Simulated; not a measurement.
# O, PBE: a self-consistent calculation at fixed positions

Program: an electronic-structure code (development build), plane waves with its own PAW datasets. The system is an isolated atom, molecule or cluster in a periodic box.

## Input

Lengths are in Å, energies in eV and positions fractional. Keys for the starting density, mixing and convergence are left out.

```yaml
crystal:
  lattice:
    - [9.169186, 0.0, 0.0]
    - [0.0, 8.628619, 0.0]
    - [0.0, 0.0, 10.770437]
  atoms:
    - { symbol: O, position: [0.843034, 0.104753, 0.192288] }
kpoints:
  mp_grid: { grid: [1, 1, 1], shift: [0.0, 0.0, 0.0] }
magnetization:
  spin_polarized: false
scf:
  occupations: { method: fermi_dirac }
  lower_state_search: "off"
hamiltonian:
  pseudopotentials: { kind: paw }
  xc: pbe
basis:
  ecutwfc: 420
```

## Result

- Free energy: -560.3392 eV per cell, -560.3392 eV per atom (its zero depends on the PAW datasets)
- Energy extrapolated to zero smearing: -560.1482 eV per cell
- Valence electrons: 6
- k-points at the start of the run: 1
- Spin: not polarised

Electrons near each atom are the smooth valence density's integral over a sphere (radii in Å: O 0.95). The spheres may overlap, only waves up to 11 Å⁻¹ are summed, and the values aren't ionic charges.

| Atom | Electrons |
|---|---|
| O 1 | 5.00 |

Long-wave Fourier components of the smooth valence density, as its integral over the cell times exp(-iG·r), in electrons:

| h k l | d, Å | Re | Im |
|---|---|---|---|
| 0 0 1 | 10.770 | 2.06 | -5.44 |
| 1 0 0 | 9.169 | 3.17 | 4.80 |
| 0 1 0 | 8.629 | 4.53 | -3.50 |
| 1 0 1 | 6.982 | 5.44 | -1.23 |
| 1 0 -1 | 6.982 | -3.26 | 4.53 |
| 0 1 1 | 6.734 | -1.62 | -5.31 |
| 0 1 -1 | 6.734 | 4.73 | 2.90 |
| 1 1 0 | 6.284 | 5.20 | 1.77 |
| 1 -1 0 | 6.284 | -0.40 | 5.48 |
| 1 1 1 | 5.428 | 3.40 | -4.11 |
| 1 1 -1 | 5.428 | 0.18 | 5.33 |
| 1 -1 1 | 5.428 | 4.83 | 2.25 |
| 1 -1 -1 | 5.428 | -5.11 | 1.52 |
| 0 0 2 | 5.385 | -3.98 | -3.53 |

This state isn't known to be the ground state.
